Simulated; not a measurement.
# BiRb2NaF6, a composed functional: a self-consistent calculation at fixed positions

Program: an electronic-structure code (development build), plane waves with its own PAW datasets. The cell is strained, with displaced atoms. It was generated, and needn't be a real material.

## Input

Lengths are in Å, energies in eV and positions fractional. Keys for the starting density, mixing and convergence are left out.

```yaml
crystal:
  lattice:
    - [-0.060188, 4.384957, 4.361726]
    - [4.373001, -0.027335, 4.328873]
    - [4.410302, 4.389405, -0.064637]
  atoms:
    - { symbol: Bi, position: [0.017801, 0.984647, 0.026406] }
    - { symbol: Rb, position: [0.260273, 0.25582, 0.234401] }
    - { symbol: Rb, position: [0.755081, 0.77347, 0.718428] }
    - { symbol: Na, position: [0.451758, 0.540228, 0.500848] }
    - { symbol: F, position: [0.801354, 0.218218, 0.310914] }
    - { symbol: F, position: [0.198014, 0.788732, 0.263855] }
    - { symbol: F, position: [0.165491, 0.768443, 0.810164] }
    - { symbol: F, position: [0.748196, 0.233466, 0.794038] }
    - { symbol: F, position: [0.237895, 0.195991, 0.856947] }
    - { symbol: F, position: [0.764864, 0.755488, 0.213564] }
kpoints:
  mp_grid: { grid: [2, 3, 2], shift: [0, 0, 0] }
magnetization:
  spin_polarized: false
scf:
  occupations: { method: fermi_dirac }
hamiltonian:
  pseudopotentials: { kind: paw }
  xc:
    exchange: pbe
    correlation: pbe
    exx: { coeff: 0.266, omega: 0.322 }
basis:
  ecutwfc: 420
```

## Result

The hybrid ran on the mesh above. Its free energy and density were then corrected to a 4×4×4 mesh, by adding the change that a PBE run showed between the two meshes.

- Free energy: -25280.9457 eV per cell, -2528.0946 eV per atom (its zero depends on the PAW datasets)
- Valence electrons: 84
- k-points at the start of the run: 8
- Spin: not polarised

Electrons near each atom are the smooth valence density's integral over a sphere (radii in Å: Bi 1.40, Rb 1.40, Na 1.40, F 0.96). The spheres may overlap, only waves up to 11 Å⁻¹ are summed, and the values aren't ionic charges.

| Atom | Electrons |
|---|---|
| Bi 1 | 13.66 |
| Rb 2 | 7.47 |
| Rb 3 | 7.47 |
| Na 4 | 8.34 |
| F 5 | 6.75 |
| F 6 | 6.91 |
| F 7 | 6.83 |
| F 8 | 6.75 |
| F 9 | 6.86 |
| F 10 | 6.78 |

Long-wave Fourier components of the smooth valence density, as its integral over the cell times exp(-iG·r), in electrons:

| h k l | d, Å | Re | Im |
|---|---|---|---|
| 0 0 1 | 5.122 | 9.60 | -3.46 |
| 1 0 0 | 5.114 | 12.3 | -2.29 |
| 0 1 0 | 5.064 | 11.2 | 3.06 |
| 1 1 1 | 5.022 | -1.32 | -1.32 |
| 0 1 1 | 4.421 | 18.6 | -3.20 |
| 1 0 1 | 4.401 | 15.9 | -7.62 |
| 1 1 0 | 4.377 | 19.0 | 3.20 |
| 1 0 -1 | 3.145 | 15.3 | -2.16 |
| 1 -1 0 | 3.127 | 13.8 | -2.60 |
| 0 1 -1 | 3.115 | 13.8 | -1.59 |
| 1 1 2 | 3.111 | 12.2 | 5.41 |
| 2 1 1 | 3.092 | 9.26 | -1.46 |
| 1 2 1 | 3.076 | 12.1 | -3.25 |
| 1 -1 -1 | 2.681 | 2.32 | -4.87 |

This state isn't known to be the ground state.
